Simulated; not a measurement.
# Y2Os4Si4, PBE: a self-consistent calculation at fixed positions

Program: an electronic-structure code (development build), plane waves with its own PAW datasets. The cell is a slab in vacuum. It was generated, and needn't be a real material.

## Input

Lengths are in Å, energies in eV and positions fractional. Keys for the starting density, mixing and convergence are left out.

```yaml
crystal:
  lattice:
    - [4.10794, 0.0, 0.0]
    - [-2.107274, -5.401728, 0.0]
    - [0.0, 0.0, 18.795715]
  atoms:
    - { symbol: "Y", position: [0.063045, 0.135247, 0.102695] }
    - { symbol: "Y", position: [0.149014, 0.426902, 0.312351] }
    - { symbol: Os, position: [0.364402, 0.759571, 0.159183] }
    - { symbol: Os, position: [0.470417, 0.042804, 0.370747] }
    - { symbol: Os, position: [0.77665, 0.556783, 0.04672] }
    - { symbol: Os, position: [0.971772, 0.900643, 0.261983] }
    - { symbol: Si, position: [0.413743, 0.80014, 0.023899] }
    - { symbol: Si, position: [0.512881, 0.076803, 0.239566] }
    - { symbol: Si, position: [0.772046, 0.533458, 0.184136] }
    - { symbol: Si, position: [0.846662, 0.812694, 0.380353] }
kpoints:
  mp_grid: { grid: [5, 4, 1], shift: [0.5, 0.0, 0.0] }
magnetization:
  spin_polarized: false
scf:
  occupations: { method: fermi_dirac, width: 0.035 }
  lower_state_search: "off"
hamiltonian:
  pseudopotentials: { kind: paw }
  xc: pbe
basis:
  ecutwfc: 420
```

## Result

- Free energy: -55777.3132 eV per cell, -5577.7313 eV per atom (its zero depends on the PAW datasets)
- Energy extrapolated to zero smearing: -55777.2945 eV per cell
- Valence electrons: 102
- k-points at the start of the run: 11
- Spin: not polarised

Electrons near each atom are the smooth valence density's integral over a sphere (radii in Å: Y 1.40, Os 1.40, Si 1.40). The spheres may overlap, only waves up to 11 Å⁻¹ are summed, and the values aren't ionic charges.

| Atom | Electrons |
|---|---|
| Y 1 | 8.78 |
| Y 2 | 8.81 |
| Os 3 | 15.06 |
| Os 4 | 14.83 |
| Os 5 | 14.65 |
| Os 6 | 15.32 |
| Si 7 | 3.36 |
| Si 8 | 4.43 |
| Si 9 | 3.76 |
| Si 10 | 3.69 |

Long-wave Fourier components of the smooth valence density, as its integral over the cell times exp(-iG·r), in electrons:

| h k l | d, Å | Re | Im |
|---|---|---|---|
| 0 0 1 | 18.796 | 18.8 | -71.9 |
| 0 0 2 | 9.398 | -16.0 | -7.87 |
| 0 0 3 | 6.265 | 14.9 | -12.6 |
| 0 1 0 | 5.402 | 11.7 | 16.7 |
| 0 1 1 | 5.192 | -2.71 | -3.61 |
| 0 1 -1 | 5.192 | -26.2 | 24.8 |
| 0 0 4 | 4.699 | -8.69 | -17.1 |
| 0 1 2 | 4.683 | -2.71 | 7.14 |
| 0 1 -2 | 4.683 | -26.0 | -16.5 |
| 0 1 3 | 4.091 | -6.13 | -4.20 |
| 0 1 -3 | 4.091 | 2.71 | -12.0 |
| 1 -1 0 | 3.852 | -3.05 | -6.25 |
| 1 0 0 | 3.827 | 2.52 | -2.90 |
| 1 -1 1 | 3.774 | 5.21 | -0.41 |

This state isn't known to be the ground state.
